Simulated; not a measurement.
# SrC4O4H, HSE06: a self-consistent calculation at fixed positions

Program: an electronic-structure code (development build), plane waves with its own PAW datasets. The system is an isolated atom, molecule or cluster in a periodic box.

## Input

Lengths are in Å, energies in eV and positions fractional. Keys for the starting density, mixing and convergence are left out.

```yaml
crystal:
  lattice:
    - [17.376845, 0.0, 0.0]
    - [0.0, 17.376845, 0.0]
    - [0.0, 0.0, 17.376845]
  atoms:
    - { symbol: Sr, position: [0.5, 0.5, 0.5] }
    - { symbol: C, position: [0.654062817, 0.5, 0.5] }
    - { symbol: O, position: [0.720242841, 0.5, 0.5] }
    - { symbol: C, position: [0.422968592, 0.633422313, 0.5] }
    - { symbol: O, position: [0.389878579, 0.690735896, 0.5] }
    - { symbol: C, position: [0.422968592, 0.366577687, 0.5] }
    - { symbol: O, position: [0.389878579, 0.309264104, 0.5] }
    - { symbol: C, position: [0.5, 0.5, 0.654062817] }
    - { symbol: O, position: [0.5, 0.5, 0.720242841] }
    - { symbol: H, position: [0.5, 0.5, 0.376117647] }
kpoints:
  mp_grid: { grid: [1, 1, 1], shift: [0, 0, 0] }
magnetization:
  spin_polarized: true
scf:
  occupations: { method: fermi_dirac, width: 0.0174 }
hamiltonian:
  pseudopotentials: { kind: paw }
  xc: hse06
basis:
  ecutwfc: 420
```

## Result

- Free energy: -6827.1341 eV per cell, -682.7134 eV per atom (its zero depends on the PAW datasets)
- Energy extrapolated to zero smearing: -6827.1341 eV per cell
- Valence electrons: 51
- k-points at the start of the run: 1
- Spin: collinear
- Total spin moment of the cell: about 1.0 μB

Electrons near each atom are the smooth valence density's integral over a sphere (radii in Å: Sr 1.40, C 1.06, O 0.95, H 0.66). The spheres may overlap, only waves up to 11 Å⁻¹ are summed, and the values aren't ionic charges. The spin moments are the program's own, from other spheres that don't overlap.

| Atom | Electrons | Spin moment, μB |
|---|---|---|
| Sr 1 | 8.08 | 0.02 |
| C 2 | 4.68 | 0.01 |
| O 3 | 5.97 | 0.02 |
| C 4 | 4.68 | 0.02 |
| O 5 | 5.97 | 0.03 |
| C 6 | 4.68 | 0.01 |
| O 7 | 5.97 | 0.02 |
| C 8 | 4.71 | 0.03 |
| O 9 | 5.99 | 0.05 |
| H 10 | 0.62 | -0.01 |

Long-wave Fourier components of the smooth valence density, as its integral over the cell times exp(-iG·r), in electrons:

| h k l | d, Å | Re | Im |
|---|---|---|---|
| 0 0 1 | 17.377 | -43.1 | 8.15 |
| 0 1 0 | 17.377 | -40.0 | 0.00 |
| 1 0 0 | 17.377 | -40.0 | -2.18 |
| 0 1 1 | 12.287 | 32.4 | -8.04 |
| 0 1 -1 | 12.287 | 32.3 | 8.04 |
| 1 0 1 | 12.287 | 32.3 | -5.90 |
| 1 0 -1 | 12.287 | 32.3 | 10.2 |
| 1 1 0 | 12.287 | 31.4 | -3.84 |
| 1 -1 0 | 12.287 | 31.3 | -3.85 |
| 1 1 1 | 10.033 | -23.9 | 11.8 |
| 1 1 -1 | 10.033 | -23.9 | -4.16 |
| 1 -1 1 | 10.033 | -23.8 | 11.7 |
| 1 -1 -1 | 10.033 | -23.9 | -4.12 |
| 0 0 2 | 8.688 | 30.1 | -4.30 |

This state isn't known to be the ground state.
